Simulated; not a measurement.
# Pd8S8, a composed functional +U: a self-consistent calculation at fixed positions

Program: an electronic-structure code (development build), plane waves with its own PAW datasets. The cell matches entry 1538224 of the Crystallography Open Database, at 1.019 times its volume per atom.

## Input

Lengths are in Å, energies in eV and positions fractional. Keys for the starting density, mixing and convergence are left out.

```yaml
crystal:
  lattice:
    - [6.47000243, 0.0, 0.0]
    - [0.0, 6.47000243, 0.0]
    - [0.0, 0.0, 6.65065566]
  atoms:
    - { symbol: Pd, position: [0.475, 0.25, 0.0] }
    - { symbol: Pd, position: [0.75, 0.475, 0.5] }
    - { symbol: Pd, position: [0.525, 0.75, 0.0] }
    - { symbol: Pd, position: [0.25, 0.525, 0.5] }
    - { symbol: Pd, position: [0.0, 0.0, 0.25] }
    - { symbol: Pd, position: [0.0, 0.0, 0.75] }
    - { symbol: Pd, position: [0.0, 0.5, 0.0] }
    - { symbol: Pd, position: [0.5, 0.0, 0.5] }
    - { symbol: S, position: [0.2, 0.32, 0.22] }
    - { symbol: S, position: [0.68, 0.2, 0.72] }
    - { symbol: S, position: [0.8, 0.68, 0.22] }
    - { symbol: S, position: [0.32, 0.8, 0.72] }
    - { symbol: S, position: [0.8, 0.68, 0.78] }
    - { symbol: S, position: [0.32, 0.8, 0.28] }
    - { symbol: S, position: [0.2, 0.32, 0.78] }
    - { symbol: S, position: [0.68, 0.2, 0.28] }
kpoints:
  mp_grid: { grid: [3, 3, 3], shift: [0.5, 0.5, 0.5] }
magnetization:
  spin_polarized: true
scf:
  occupations: { method: fermi_dirac }
hamiltonian:
  pseudopotentials: { kind: paw }
  xc:
    exchange: { pbe: { weight: 1.0, kappa: 0.821, mu: 0.2279 } }
    correlation: { lda: 1.0 }
  hubbard: { projectors: atomic, sites: [{ species: Pd, l: d, u_eff: 0.57 }] }
basis:
  ecutwfc: 420
```

## Result

- Free energy: -63617.5142 eV per cell, -3976.0946 eV per atom (its zero depends on the PAW datasets)
- Energy extrapolated to zero smearing: -63617.4988 eV per cell
- Valence electrons: 192
- k-points at the start of the run: 6
- Spin: collinear, with every site's spin moment under 0.01 μB

Electrons near each atom are the smooth valence density's integral over a sphere (radii in Å: Pd 1.40, S 1.32). The spheres may overlap, only waves up to 11 Å⁻¹ are summed, and the values aren't ionic charges.

| Atom | Electrons |
|---|---|
| Pd 1 | 17.54 |
| Pd 2 | 17.54 |
| Pd 3 | 17.54 |
| Pd 4 | 17.54 |
| Pd 5 | 17.27 |
| Pd 6 | 17.27 |
| Pd 7 | 17.73 |
| Pd 8 | 17.73 |
| S 9 | 5.59 |
| S 10 | 5.59 |
| S 11 | 5.59 |
| S 12 | 5.59 |
| S 13 | 5.59 |
| S 14 | 5.59 |
| S 15 | 5.59 |
| S 16 | 5.59 |

Long-wave Fourier components of the smooth valence density, as its integral over the cell times exp(-iG·r), in electrons:

| h k l | d, Å | Re | Im |
|---|---|---|---|
| 0 1 0 | 6.470 | -1.89 | 0.00 |
| 1 0 0 | 6.470 | -1.89 | 0.00 |
| 0 1 1 | 4.638 | -2.70 | 0.00 |
| 0 1 -1 | 4.638 | -2.70 | 0.00 |
| 1 0 1 | 4.638 | 2.70 | 0.00 |
| 1 0 -1 | 4.638 | 2.70 | 0.00 |
| 1 1 0 | 4.575 | -4.36 | 0.00 |
| 1 -1 0 | 4.575 | -4.36 | 0.00 |
| 1 1 1 | 3.769 | -12.9 | 0.00 |
| 1 1 -1 | 3.769 | -12.9 | 0.00 |
| 1 -1 1 | 3.769 | 12.9 | 0.00 |
| 1 -1 -1 | 3.769 | 12.9 | 0.00 |
| 0 0 2 | 3.325 | 27.7 | 0.00 |
| 0 2 0 | 3.235 | 31.3 | 0.00 |

This state isn't known to be the ground state.
